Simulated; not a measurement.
# Li6P2, PBE: a self-consistent calculation at fixed positions

Program: an electronic-structure code (development build), plane waves with its own PAW datasets. The cell is strained, with displaced atoms. It was generated, and needn't be a real material.

## Input

Lengths are in Å, energies in eV and positions fractional. Keys for the starting density, mixing and convergence are left out.

```yaml
crystal:
  lattice:
    - [4.253472, 0.045519, -0.170241]
    - [-2.087315, 3.625524, 0.174707]
    - [-0.304224, 0.18486, 7.568798]
  atoms:
    - { symbol: Li, position: [0.004607, 0.005361, 0.252626] }
    - { symbol: Li, position: [0.99957, 0.996425, 0.745157] }
    - { symbol: Li, position: [0.33445, 0.666573, 0.585148] }
    - { symbol: Li, position: [0.673172, 0.337892, 0.082544] }
    - { symbol: Li, position: [0.332058, 0.656064, 0.922613] }
    - { symbol: Li, position: [0.661341, 0.341008, 0.42379] }
    - { symbol: P, position: [0.326136, 0.655404, 0.254465] }
    - { symbol: P, position: [0.666738, 0.324895, 0.752753] }
kpoints:
  mp_grid: { grid: [5, 5, 3], shift: [0.5, 0.0, 0.5] }
magnetization:
  spin_polarized: false
scf:
  occupations: { method: fermi_dirac }
  lower_state_search: "off"
hamiltonian:
  pseudopotentials: { kind: paw }
  xc: pbe
basis:
  ecutwfc: 420
```

## Result

- Free energy: -2745.1245 eV per cell, -343.1406 eV per atom (its zero depends on the PAW datasets)
- Energy extrapolated to zero smearing: -2745.1242 eV per cell
- Valence electrons: 28
- k-points at the start of the run: 38
- Spin: not polarised

Electrons near each atom are the smooth valence density's integral over a sphere (radii in Å: Li 1.40, P 1.39). The spheres may overlap, only waves up to 11 Å⁻¹ are summed, and the values aren't ionic charges.

| Atom | Electrons |
|---|---|
| Li 1 | 2.97 |
| Li 2 | 2.96 |
| Li 3 | 2.80 |
| Li 4 | 2.77 |
| Li 5 | 2.77 |
| Li 6 | 2.80 |
| P 7 | 4.52 |
| P 8 | 4.52 |

Long-wave Fourier components of the smooth valence density, as its integral over the cell times exp(-iG·r), in electrons:

| h k l | d, Å | Re | Im |
|---|---|---|---|
| 0 0 1 | 7.543 | -0.16 | 0.05 |
| 0 0 2 | 3.772 | -5.44 | 0.00 |
| 1 0 0 | 3.706 | -2.64 | -0.11 |
| 0 1 0 | 3.644 | -3.00 | -0.19 |
| 1 -1 0 | 3.628 | -2.49 | 0.08 |
| 1 -1 -1 | 3.397 | -0.93 | 0.29 |
| 1 0 -1 | 3.387 | 0.97 | 0.20 |
| 0 1 1 | 3.348 | 0.51 | 0.15 |
| 1 0 1 | 3.268 | -0.62 | -0.06 |
| 0 1 -1 | 3.219 | -0.52 | -0.31 |
| 1 -1 1 | 3.155 | 0.13 | -0.06 |
| 1 -1 -2 | 2.747 | -3.88 | -0.26 |
| 1 0 -2 | 2.705 | -4.18 | 0.24 |
| 0 1 2 | 2.689 | -4.12 | -0.08 |

This state isn't known to be the ground state.
